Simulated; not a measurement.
# Tm2Si4Ru4, PBE: a self-consistent calculation at fixed positions

Program: an electronic-structure code (development build), plane waves with its own PAW datasets. The cell is strained, with displaced atoms. It was generated, and needn't be a real material.

## Input

Lengths are in Å, energies in eV and positions fractional. Keys for the starting density, mixing and convergence are left out.

```yaml
crystal:
  lattice:
    - [-2.009565, 2.004362, 4.768189]
    - [4.053724, 0.019441, 0.006629]
    - [2.048447, 6.002049, -4.746349]
  atoms:
    - { symbol: Tm, position: [0.99727, 0.000382, 0.995303] }
    - { symbol: Tm, position: [0.508349, 0.996298, 0.50369] }
    - { symbol: Si, position: [0.06196, 0.386336, 0.311452] }
    - { symbol: Si, position: [0.568969, 0.373391, 0.815727] }
    - { symbol: Si, position: [0.432208, 0.632213, 0.185316] }
    - { symbol: Si, position: [0.925785, 0.619091, 0.686193] }
    - { symbol: Ru, position: [0.132485, 0.242334, 0.626827] }
    - { symbol: Ru, position: [0.621555, 0.248406, 0.121279] }
    - { symbol: Ru, position: [0.379675, 0.760349, 0.874879] }
    - { symbol: Ru, position: [0.876892, 0.746311, 0.376057] }
kpoints:
  mp_grid: { grid: [4, 5, 3], shift: [0.5, 0.0, 0.5] }
magnetization:
  spin_polarized: false
scf:
  occupations: { method: fermi_dirac }
  lower_state_search: "off"
hamiltonian:
  pseudopotentials: { kind: paw }
  xc: pbe
basis:
  ecutwfc: 420
```

## Result

- Free energy: -51888.0706 eV per cell, -5188.8071 eV per atom (its zero depends on the PAW datasets)
- Energy extrapolated to zero smearing: -51887.6246 eV per cell
- Valence electrons: 126
- k-points at the start of the run: 30
- Spin: not polarised

Electrons near each atom are the smooth valence density's integral over a sphere (radii in Å: Tm 1.40, Si 1.40, Ru 1.40). The spheres may overlap, only waves up to 11 Å⁻¹ are summed, and the values aren't ionic charges.

| Atom | Electrons |
|---|---|
| Tm 1 | 20.91 |
| Tm 2 | 20.91 |
| Si 3 | 4.20 |
| Si 4 | 4.33 |
| Si 5 | 4.19 |
| Si 6 | 4.16 |
| Ru 7 | 15.58 |
| Ru 8 | 15.63 |
| Ru 9 | 15.61 |
| Ru 10 | 15.59 |

Long-wave Fourier components of the smooth valence density, as the integral over the cell of the density times exp(-iG·r), in electrons:

| h k l | d, Å | Re | Im |
|---|---|---|---|
| 0 0 1 | 7.368 | 0.38 | 1.54 |
| 1 0 0 | 4.990 | -0.79 | 1.11 |
| 1 0 -1 | 4.766 | -13.2 | 0.15 |
| 0 1 0 | 3.735 | 31.3 | 0.45 |
| 1 -1 -1 | 3.726 | 28.9 | -1.25 |
| 1 0 1 | 3.698 | 29.4 | -0.64 |
| 0 0 2 | 3.684 | 30.5 | 0.22 |
| 0 1 1 | 3.570 | 0.84 | 1.10 |
| 1 -1 0 | 3.539 | 0.03 | 0.14 |
| 1 0 -2 | 3.435 | 0.20 | -0.41 |
| 1 -1 -2 | 3.145 | -0.09 | 0.55 |
| 0 1 -1 | 3.135 | 0.08 | -2.54 |
| 0 1 2 | 2.862 | -2.55 | 0.19 |
| 1 -1 1 | 2.835 | -2.53 | 0.11 |

This state isn't known to be the ground state. Spin polarisation was switched off, and a magnetic state may lie much lower.
